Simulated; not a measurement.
# O8Cs4Nd4, PBE: a self-consistent calculation at fixed positions

Program: an electronic-structure code (development build), plane waves with its own PAW datasets. The cell is disordered. It was generated, and needn't be a real material.

## Input

Lengths are in Å, energies in eV and positions fractional. Keys for the starting density, mixing and convergence are left out.

```yaml
crystal:
  lattice:
    - [7.260143, -1.035342, -1.055255]
    - [1.184587, 6.271771, -0.191068]
    - [1.472087, 0.536352, 7.513066]
  atoms:
    - { symbol: O, position: [0.460472, 0.611616, 0.543848] }
    - { symbol: O, position: [0.467161, 0.94796, 0.393462] }
    - { symbol: O, position: [0.369176, 0.379178, 0.650989] }
    - { symbol: O, position: [0.077833, 0.214, 0.974011] }
    - { symbol: O, position: [0.309946, 0.80921, 0.259617] }
    - { symbol: O, position: [0.395083, 0.938053, 0.077319] }
    - { symbol: O, position: [0.574365, 0.166482, 0.504716] }
    - { symbol: O, position: [0.799079, 0.577023, 0.145653] }
    - { symbol: Cs, position: [0.112906, 0.376228, 0.362186] }
    - { symbol: Cs, position: [0.853116, 0.095573, 0.719811] }
    - { symbol: Cs, position: [0.345514, 0.961484, 0.729379] }
    - { symbol: Cs, position: [0.664838, 0.190344, 0.162149] }
    - { symbol: Nd, position: [0.032428, 0.8367, 0.092806] }
    - { symbol: Nd, position: [0.752863, 0.734363, 0.426182] }
    - { symbol: Nd, position: [0.313059, 0.472857, 0.952699] }
    - { symbol: Nd, position: [0.719283, 0.59325, 0.837969] }
kpoints:
  mp_grid: { grid: [3, 3, 3], shift: [0.0, 0.5, 0.5] }
magnetization:
  spin_polarized: false
scf:
  occupations: { method: fermi_dirac }
  lower_state_search: "off"
hamiltonian:
  pseudopotentials: { kind: paw }
  xc: pbe
basis:
  ecutwfc: 420
```

## Result

- Free energy: -56530.0628 eV per cell, -3533.1289 eV per atom (its zero depends on the PAW datasets)
- Energy extrapolated to zero smearing: -56528.9061 eV per cell
- Valence electrons: 140
- k-points at the start of the run: 14
- Spin: not polarised

Electrons near each atom are the smooth valence density's integral over a sphere (radii in Å: O 0.95, Cs 1.40, Nd 1.40). The spheres may overlap, only waves up to 11 Å⁻¹ are summed, and the values aren't ionic charges.

| Atom | Electrons |
|---|---|
| O 1 | 5.38 |
| O 2 | 5.39 |
| O 3 | 5.42 |
| O 4 | 5.52 |
| O 5 | 5.40 |
| O 6 | 5.43 |
| O 7 | 5.42 |
| O 8 | 5.58 |
| Cs 9 | 6.71 |
| Cs 10 | 6.77 |
| Cs 11 | 6.78 |
| Cs 12 | 6.78 |
| Nd 13 | 11.62 |
| Nd 14 | 11.61 |
| Nd 15 | 11.60 |
| Nd 16 | 11.64 |

Long-wave Fourier components of the smooth valence density, as its integral over the cell times exp(-iG·r), in electrons:

| h k l | d, Å | Re | Im |
|---|---|---|---|
| 0 0 1 | 7.648 | 8.77 | -4.77 |
| 1 0 0 | 7.396 | -13.0 | 1.27 |
| 0 1 0 | 6.361 | -2.81 | 13.4 |
| 1 0 1 | 5.413 | 17.9 | -17.4 |
| 1 0 -1 | 5.225 | 17.3 | -2.91 |
| 0 1 1 | 5.077 | 6.79 | -9.16 |
| 1 1 0 | 4.936 | -7.90 | -4.06 |
| 0 1 -1 | 4.723 | -15.7 | 8.53 |
| 1 -1 0 | 4.716 | 8.08 | -3.16 |
| 1 1 1 | 4.308 | 12.2 | 4.24 |
| 1 -1 -1 | 4.073 | 9.65 | -25.9 |
| 1 1 -1 | 4.003 | 9.58 | -8.84 |
| 1 -1 1 | 3.959 | -3.59 | 8.94 |
| 0 0 2 | 3.824 | 11.0 | -0.86 |

This state isn't known to be the ground state.
